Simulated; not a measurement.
# Si2O6Os4, a composed functional: a self-consistent calculation at fixed positions

Program: an electronic-structure code (development build), plane waves with its own PAW datasets. The cell is a known structure type with other elements put in, then strained and with its atoms displaced. It was generated, and needn't be a real material.

## Input

Lengths are in Å, energies in eV and positions fractional. Keys for the starting density, mixing and convergence are left out.

```yaml
crystal:
  lattice:
    - [-0.008269, 5.581635, -0.000401]
    - [4.870235, -2.798085, 0.016617]
    - [-0.016505, 0.000355, -4.912389]
  atoms:
    - { symbol: Si, position: [0.184824, 0.009566, 0.501217] }
    - { symbol: Si, position: [0.818657, 0.998907, 0.004167] }
    - { symbol: O, position: [0.136484, 0.002424, 0.126846] }
    - { symbol: O, position: [0.872571, 0.005997, 0.628085] }
    - { symbol: Os, position: [0.517577, 0.349264, 0.985837] }
    - { symbol: Os, position: [0.481154, 0.647487, 0.477724] }
    - { symbol: Os, position: [0.163532, 0.651907, 0.985418] }
    - { symbol: Os, position: [0.826304, 0.349459, 0.48072] }
    - { symbol: O, position: [0.477861, 0.307464, 0.586638] }
    - { symbol: O, position: [0.527596, 0.69436, 0.097222] }
    - { symbol: O, position: [0.164999, 0.693401, 0.600301] }
    - { symbol: O, position: [0.839149, 0.299987, 0.097384] }
kpoints:
  mp_grid: { grid: [4, 4, 4], shift: [0.5, 0.0, 0.5] }
magnetization:
  spin_polarized: false
scf:
  occupations: { method: gaussian, width: 0.0135 }
  lower_state_search: "off"
hamiltonian:
  pseudopotentials: { kind: paw }
  xc: { exchange: slater, correlation: pbe }
basis:
  ecutwfc: 420
```

## Result

- Free energy: -48577.9875 eV per cell, -4048.1656 eV per atom (its zero depends on the PAW datasets)
- Energy extrapolated to zero smearing: -48577.9875 eV per cell
- Valence electrons: 108
- k-points at the start of the run: 32
- Spin: not polarised

Electrons near each atom are the smooth valence density's integral over a sphere (radii in Å: Si 1.40, O 0.95, Os 1.40). The spheres may overlap, only waves up to 11 Å⁻¹ are summed, and the values aren't ionic charges.

| Atom | Electrons |
|---|---|
| Si 1 | 5.02 |
| Si 2 | 5.13 |
| O 3 | 5.70 |
| O 4 | 5.69 |
| Os 5 | 15.13 |
| Os 6 | 15.26 |
| Os 7 | 15.23 |
| Os 8 | 15.32 |
| O 9 | 5.96 |
| O 10 | 5.93 |
| O 11 | 5.88 |
| O 12 | 5.94 |

Long-wave Fourier components of the smooth valence density, as its integral over the cell times exp(-iG·r), in electrons:

| h k l | d, Å | Re | Im |
|---|---|---|---|
| 0 0 1 | 4.912 | 0.01 | -1.24 |
| 0 1 0 | 4.866 | -21.7 | -0.53 |
| 1 -1 0 | 4.848 | -8.64 | -0.69 |
| 1 0 0 | 4.836 | -8.67 | 0.18 |
| 0 1 -1 | 3.469 | 0.59 | 0.03 |
| 1 -1 1 | 3.457 | 2.14 | -9.81 |
| 1 0 -1 | 3.452 | -1.41 | -11.0 |
| 0 1 1 | 3.446 | 0.27 | 0.95 |
| 1 -1 -1 | 3.445 | -2.60 | -9.31 |
| 1 0 1 | 3.441 | 2.84 | -9.33 |
| 1 -2 0 | 2.808 | 30.1 | 0.44 |
| 1 1 0 | 2.801 | 31.1 | 0.07 |
| 2 -1 0 | 2.791 | -25.2 | -0.02 |
| 0 0 2 | 2.456 | 33.6 | -14.6 |

This state isn't known to be the ground state.
